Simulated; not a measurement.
# Li4O6Pb4, PBE: a self-consistent calculation at fixed positions

Program: an electronic-structure code (development build), plane waves with its own PAW datasets. The cell is a known structure type with other elements put in, then strained and with its atoms displaced. It was generated, and needn't be a real material.

## Input

Lengths are in Å, energies in eV and positions fractional. Keys for the starting density, mixing and convergence are left out.

```yaml
crystal:
  lattice:
    - [-3.727428, 3.722, 3.983745]
    - [3.632016, -3.593078, 3.759412]
    - [3.685705, 3.551355, -3.854824]
  atoms:
    - { symbol: Li, position: [0.044158, 0.049333, 0.047784] }
    - { symbol: Li, position: [0.499871, 0.001218, 0.443083] }
    - { symbol: Li, position: [0.449921, 0.500436, 0.995626] }
    - { symbol: Li, position: [0.987312, 0.449963, 0.488953] }
    - { symbol: O, position: [0.249656, 0.546655, 0.287967] }
    - { symbol: O, position: [0.747189, 0.955205, 0.201355] }
    - { symbol: O, position: [0.285996, 0.243901, 0.531141] }
    - { symbol: O, position: [0.20864, 0.743622, 0.958376] }
    - { symbol: O, position: [0.533216, 0.283042, 0.242016] }
    - { symbol: O, position: [0.972892, 0.212944, 0.752711] }
    - { symbol: Pb, position: [0.517795, 0.514352, 0.511163] }
    - { symbol: Pb, position: [0.501721, 0.009452, 0.986343] }
    - { symbol: Pb, position: [0.977332, 0.497915, 0.996267] }
    - { symbol: Pb, position: [0.008922, 0.982572, 0.511411] }
kpoints:
  mp_grid: { grid: [4, 4, 4], shift: [0.0, 0.0, 0.5] }
magnetization:
  spin_polarized: false
scf:
  occupations: { method: fermi_dirac }
  lower_state_search: "off"
hamiltonian:
  pseudopotentials: { kind: paw }
  xc: pbe
basis:
  ecutwfc: 420
```

## Result

- Free energy: -51842.7574 eV per cell, -3703.0541 eV per atom (its zero depends on the PAW datasets)
- Energy extrapolated to zero smearing: -51842.7565 eV per cell
- Valence electrons: 104
- k-points at the start of the run: 32
- Spin: not polarised

Electrons near each atom are the smooth valence density's integral over a sphere (radii in Å: Li 1.40, O 0.95, Pb 1.40). The spheres may overlap, only waves up to 11 Å⁻¹ are summed, and the values aren't ionic charges.

| Atom | Electrons |
|---|---|
| Li 1 | 2.46 |
| Li 2 | 2.46 |
| Li 3 | 2.46 |
| Li 4 | 2.43 |
| O 5 | 5.88 |
| O 6 | 5.84 |
| O 7 | 5.76 |
| O 8 | 5.75 |
| O 9 | 5.95 |
| O 10 | 5.90 |
| Pb 11 | 12.79 |
| Pb 12 | 12.96 |
| Pb 13 | 12.84 |
| Pb 14 | 12.76 |

Long-wave Fourier components of the smooth valence density, as its integral over the cell times exp(-iG·r), in electrons:

| h k l | d, Å | Re | Im |
|---|---|---|---|
| 1 0 0 | 5.391 | 0.10 | -7.48 |
| 1 0 -1 | 5.384 | -0.24 | -7.41 |
| 0 1 0 | 5.251 | 0.11 | -7.45 |
| 0 1 -1 | 5.210 | -0.11 | 5.66 |
| 1 -1 0 | 5.185 | -0.01 | 5.08 |
| 0 0 1 | 5.129 | 0.71 | -6.71 |
| 1 1 -1 | 3.869 | -38.4 | 0.94 |
| 1 -1 -1 | 3.658 | -36.7 | 0.01 |
| 1 -1 1 | 3.635 | -36.4 | 1.43 |
| 2 0 -1 | 3.165 | 2.99 | -7.74 |
| 1 1 0 | 3.098 | 3.07 | 7.95 |
| 1 1 -2 | 3.079 | -4.10 | -7.29 |
| 2 -1 -1 | 3.063 | -3.42 | 8.23 |
| 2 -1 0 | 3.058 | -3.21 | 7.79 |

This state isn't known to be the ground state.
